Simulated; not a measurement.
# Lu2Br2O4H4, r2SCAN: a self-consistent calculation at fixed positions

Program: an electronic-structure code (development build), plane waves with its own PAW datasets. The cell is a known structure type with other elements put in, at an estimated volume. It was generated, and needn't be a real material.

## Input

Lengths are in Å, energies in eV and positions fractional. Keys for the starting density, mixing and convergence are left out.

```yaml
crystal:
  lattice:
    - [6.33641, 0.0, 0.0]
    - [0.0, 3.599947, 0.0]
    - [-1.72794, 0.0, 6.486779]
  atoms:
    - { symbol: Lu, position: [0.27931, 0.25, 0.10637] }
    - { symbol: Lu, position: [0.72069, 0.75, 0.89363] }
    - { symbol: Br, position: [0.2271, 0.75, 0.4222] }
    - { symbol: Br, position: [0.7729, 0.25, 0.5778] }
    - { symbol: O, position: [0.1052, 0.75, 0.906] }
    - { symbol: O, position: [0.8948, 0.25, 0.094] }
    - { symbol: H, position: [0.131, 0.75, 0.7645] }
    - { symbol: H, position: [0.869, 0.25, 0.2355] }
    - { symbol: O, position: [0.5412, 0.75, 0.1582] }
    - { symbol: O, position: [0.4588, 0.25, 0.8418] }
    - { symbol: H, position: [0.6442, 0.75, 0.2996] }
    - { symbol: H, position: [0.3558, 0.25, 0.7004] }
kpoints:
  mp_grid: { grid: [3, 5, 3], shift: [0.5, 0.5, 0.0] }
magnetization:
  spin_polarized: false
scf:
  occupations: { method: methfessel_paxton, width: 0.2071 }
  lower_state_search: "off"
hamiltonian:
  pseudopotentials: { kind: paw }
  xc: r2scan
basis:
  ecutwfc: 500
```

## Result

- Free energy: -37426.2229 eV per cell, -3118.8519 eV per atom (its zero depends on the PAW datasets)
- Energy extrapolated to zero smearing: -37426.2229 eV per cell
- Valence electrons: 92
- k-points at the start of the run: 15
- Spin: not polarised

Electrons near each atom are the smooth valence density's integral over a sphere (radii in Å: Lu 1.40, Br 1.40, O 0.95, H 0.66). The spheres may overlap, only waves up to 11 Å⁻¹ are summed, and the values aren't ionic charges.

| Atom | Electrons |
|---|---|
| Lu 1 | 22.78 |
| Lu 2 | 22.78 |
| Br 3 | 6.21 |
| Br 4 | 6.21 |
| O 5 | 5.87 |
| O 6 | 5.87 |
| H 7 | 0.96 |
| H 8 | 0.96 |
| O 9 | 5.87 |
| O 10 | 5.87 |
| H 11 | 0.96 |
| H 12 | 0.96 |

Long-wave Fourier components of the smooth valence density, as its integral over the cell times exp(-iG·r), in electrons:

| h k l | d, Å | Re | Im |
|---|---|---|---|
| 0 0 1 | 6.487 | 40.3 | 0.00 |
| 1 0 0 | 6.123 | -8.41 | 0.00 |
| 1 0 -1 | 5.165 | 16.9 | 0.00 |
| 1 0 1 | 3.971 | -25.3 | 0.00 |
| 0 0 2 | 3.243 | 9.87 | 0.00 |
| 1 0 -2 | 3.231 | 26.7 | 0.00 |
| 0 1 1 | 3.148 | -16.2 | 0.00 |
| 0 1 -1 | 3.148 | 16.2 | 0.00 |
| 1 1 0 | 3.103 | -25.0 | 0.00 |
| 1 -1 0 | 3.103 | 25.0 | 0.00 |
| 2 0 -1 | 3.093 | -22.2 | 0.00 |
| 2 0 0 | 3.061 | -28.2 | 0.00 |
| 1 1 -1 | 2.954 | -19.2 | 0.00 |
| 1 -1 -1 | 2.954 | 19.2 | 0.00 |

This state isn't known to be the ground state.
